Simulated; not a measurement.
# Hg8O4Cl4, r2SCAN: a self-consistent calculation at fixed positions

Program: an electronic-structure code (development build), plane waves with its own PAW datasets. The cell is strained, with displaced atoms. It was generated, and needn't be a real material.

## Input

Lengths are in Å, energies in eV and positions fractional. Keys for the starting density, mixing and convergence are left out.

```yaml
crystal:
  lattice:
    - [0.125419, 5.929534, 0.082613]
    - [1.984953, -2.842613, 5.462494]
    - [7.868373, 0.084724, -5.644468]
  atoms:
    - { symbol: Hg, position: [0.48378, 0.48945, 0.498203] }
    - { symbol: Hg, position: [0.976546, 0.483953, 0.995333] }
    - { symbol: Hg, position: [0.596551, 0.004926, 0.745398] }
    - { symbol: Hg, position: [0.398374, 0.993103, 0.254395] }
    - { symbol: O, position: [0.752014, 0.172611, 0.962874] }
    - { symbol: O, position: [0.605745, 0.837603, 0.521728] }
    - { symbol: O, position: [0.246361, 0.830994, 0.030199] }
    - { symbol: O, position: [0.413043, 0.15502, 0.475485] }
    - { symbol: Cl, position: [0.459781, 0.368055, 0.140188] }
    - { symbol: Cl, position: [0.070469, 0.617381, 0.352704] }
    - { symbol: Cl, position: [0.508261, 0.629735, 0.866473] }
    - { symbol: Cl, position: [0.874922, 0.388291, 0.635955] }
    - { symbol: Hg, position: [0.236876, 0.087249, 0.888571] }
    - { symbol: Hg, position: [0.140635, 0.904391, 0.618482] }
    - { symbol: Hg, position: [0.745814, 0.894192, 0.098537] }
    - { symbol: Hg, position: [0.858397, 0.099747, 0.401998] }
kpoints:
  mp_grid: { grid: [4, 3, 2], shift: [0.0, 0.5, 0.5] }
magnetization:
  spin_polarized: false
scf:
  occupations: { method: fermi_dirac }
  lower_state_search: "off"
hamiltonian:
  pseudopotentials: { kind: paw }
  xc: r2scan
basis:
  ecutwfc: 500
```

## Result

- Free energy: -117225.6412 eV per cell, -7326.6026 eV per atom (its zero depends on the PAW datasets)
- Energy extrapolated to zero smearing: -117225.6410 eV per cell
- Valence electrons: 212
- k-points at the start of the run: 12
- Spin: not polarised

Electrons near each atom are the smooth valence density's integral over a sphere (radii in Å: Hg 1.40, O 0.95, Cl 1.28). The spheres may overlap, only waves up to 11 Å⁻¹ are summed, and the values aren't ionic charges.

| Atom | Electrons |
|---|---|
| Hg 1 | 18.76 |
| Hg 2 | 18.92 |
| Hg 3 | 18.64 |
| Hg 4 | 18.61 |
| O 5 | 5.72 |
| O 6 | 5.61 |
| O 7 | 5.57 |
| O 8 | 5.63 |
| Cl 9 | 6.19 |
| Cl 10 | 6.18 |
| Cl 11 | 6.22 |
| Cl 12 | 6.22 |
| Hg 13 | 18.55 |
| Hg 14 | 18.53 |
| Hg 15 | 18.50 |
| Hg 16 | 18.49 |

Long-wave Fourier components of the smooth valence density, as its integral over the cell times exp(-iG·r), in electrons:

| h k l | d, Å | Re | Im |
|---|---|---|---|
| 0 0 1 | 9.340 | -0.38 | 3.04 |
| 0 1 0 | 5.661 | 51.2 | -1.16 |
| 0 1 -1 | 5.531 | -1.94 | -0.68 |
| 1 0 0 | 5.354 | -16.2 | 1.41 |
| 1 -1 0 | 5.149 | -17.1 | -1.96 |
| 1 0 -1 | 4.855 | 6.64 | -0.20 |
| 1 -1 1 | 4.816 | -5.63 | -0.87 |
| 0 0 2 | 4.670 | 30.7 | 1.57 |
| 1 0 1 | 4.461 | 21.7 | 3.05 |
| 0 1 1 | 4.358 | 0.14 | 4.87 |
| 1 -1 -1 | 4.255 | -25.0 | -0.01 |
| 0 1 -2 | 4.184 | -64.3 | -2.92 |
| 1 -1 2 | 3.741 | 13.3 | 4.36 |
| 1 0 -2 | 3.704 | 10.9 | 4.80 |

This state isn't known to be the ground state.
